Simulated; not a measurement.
# P, a composed functional: a self-consistent calculation at fixed positions

Program: an electronic-structure code (development build), plane waves with its own PAW datasets. The system is an isolated atom, molecule or cluster in a periodic box.

## Input

Lengths are in Å, energies in eV and positions fractional. Keys for the starting density, mixing and convergence are left out.

```yaml
crystal:
  lattice:
    - [9.644537, 0.0, 0.0]
    - [0.0, 11.14851, 0.0]
    - [0.0, 0.0, 11.610265]
  atoms:
    - { symbol: P, position: [0.478263, 0.187645, 0.477478] }
kpoints:
  mp_grid: { grid: [1, 1, 1], shift: [0.0, 0.0, 0.0] }
magnetization:
  spin_polarized: false
scf:
  occupations: { method: fermi_dirac }
  lower_state_search: "off"
hamiltonian:
  pseudopotentials: { kind: paw }
  xc: { exchange: r2scan, correlation: pbesol }
basis:
  ecutwfc: 500
```

## Result

- Free energy: -755.9725 eV per cell, -755.9725 eV per atom (its zero depends on the PAW datasets)
- Energy extrapolated to zero smearing: -755.7646 eV per cell
- Valence electrons: 5
- k-points at the start of the run: 1
- Spin: not polarised

Electrons near each atom are the smooth valence density's integral over a sphere (radii in Å: P 1.39). The spheres may overlap, only waves up to 11 Å⁻¹ are summed, and the values aren't ionic charges.

| Atom | Electrons |
|---|---|
| P 1 | 3.69 |

Long-wave Fourier components of the smooth valence density, as its integral over the cell times exp(-iG·r), in electrons:

| h k l | d, Å | Re | Im |
|---|---|---|---|
| 0 0 1 | 11.610 | -4.58 | -0.65 |
| 0 1 0 | 11.149 | 1.76 | -4.25 |
| 1 0 0 | 9.645 | -4.43 | -0.61 |
| 0 1 1 | 8.041 | -2.17 | 3.67 |
| 0 1 -1 | 8.041 | -1.06 | 4.13 |
| 1 0 1 | 7.419 | 3.99 | 1.14 |
| 1 0 -1 | 7.419 | 4.14 | -0.02 |
| 1 1 0 | 7.294 | -2.08 | 3.56 |
| 1 -1 0 | 7.294 | -1.04 | -3.99 |
| 1 1 1 | 6.176 | 2.37 | -2.99 |
| 1 1 -1 | 6.176 | 1.44 | -3.54 |
| 1 -1 1 | 6.176 | 0.43 | 3.79 |
| 1 -1 -1 | 6.176 | 1.48 | 3.52 |
| 0 0 2 | 5.805 | 3.54 | 1.03 |

This state isn't known to be the ground state.
